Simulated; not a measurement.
# Ca4Cu2As4, PBEsol: a self-consistent calculation at fixed positions

Program: an electronic-structure code (development build), plane waves with its own PAW datasets. The cell is a known structure type with other elements put in, at an estimated volume. It was generated, and needn't be a real material.

## Input

Lengths are in Å, energies in eV and positions fractional. Keys for the starting density, mixing and convergence are left out.

```yaml
crystal:
  lattice:
    - [4.213841, 0.0, 0.0]
    - [2.10692, -8.057239, 0.0]
    - [0.0, 0.0, -6.97227]
  atoms:
    - { symbol: Ca, position: [0.30024, 0.39952, 0.4339] }
    - { symbol: Ca, position: [0.69976, 0.60048, 0.9339] }
    - { symbol: Ca, position: [0.46813, 0.06374, 0.77097] }
    - { symbol: Ca, position: [0.53187, 0.93626, 0.27097] }
    - { symbol: Cu, position: [0.09918, 0.80164, 0.60716] }
    - { symbol: Cu, position: [0.90082, 0.19836, 0.10716] }
    - { symbol: As, position: [0.06407, 0.87186, 0.98353] }
    - { symbol: As, position: [0.93593, 0.12814, 0.48353] }
    - { symbol: As, position: [0.32003, 0.35994, 0.99999] }
    - { symbol: As, position: [0.67997, 0.64006, 0.49999] }
kpoints:
  mp_grid: { grid: [5, 3, 3], shift: [0.0, 0.5, 0.5] }
magnetization:
  spin_polarized: false
scf:
  occupations: { method: fermi_dirac }
  lower_state_search: "off"
hamiltonian:
  pseudopotentials: { kind: paw }
  xc: pbesol
basis:
  ecutwfc: 420
```

## Result

- Free energy: -39612.3380 eV per cell, -3961.2338 eV per atom (its zero depends on the PAW datasets)
- Energy extrapolated to zero smearing: -39612.2368 eV per cell
- Valence electrons: 138
- k-points at the start of the run: 16
- Spin: not polarised

Electrons near each atom are the smooth valence density's integral over a sphere (radii in Å: Ca 1.40, Cu 1.40, As 1.40). The spheres may overlap, only waves up to 11 Å⁻¹ are summed, and the values aren't ionic charges.

| Atom | Electrons |
|---|---|
| Ca 1 | 8.42 |
| Ca 2 | 8.42 |
| Ca 3 | 8.50 |
| Ca 4 | 8.50 |
| Cu 5 | 18.34 |
| Cu 6 | 18.34 |
| As 7 | 14.07 |
| As 8 | 14.07 |
| As 9 | 14.08 |
| As 10 | 14.08 |

Long-wave Fourier components of the smooth valence density, as its integral over the cell times exp(-iG·r), in electrons:

| h k l | d, Å | Re | Im |
|---|---|---|---|
| 0 1 0 | 8.057 | 15.3 | 0.00 |
| 0 1 1 | 5.272 | -20.0 | -19.3 |
| 0 1 -1 | 5.272 | 20.0 | -19.3 |
| 1 0 0 | 4.077 | 20.3 | 0.00 |
| 1 1 0 | 4.077 | 20.3 | 0.00 |
| 0 2 0 | 4.029 | -17.4 | 0.00 |
| 1 0 1 | 3.519 | 9.79 | -4.03 |
| 1 0 -1 | 3.519 | -9.79 | -4.03 |
| 1 1 1 | 3.519 | -9.79 | 4.03 |
| 1 1 -1 | 3.519 | 9.79 | 4.03 |
| 0 2 1 | 3.488 | -0.14 | 17.0 |
| 0 2 -1 | 3.488 | 0.14 | 17.0 |
| 0 0 2 | 3.486 | 46.9 | -13.0 |
| 1 -1 0 | 3.315 | 19.3 | 0.00 |

This state isn't known to be the ground state.
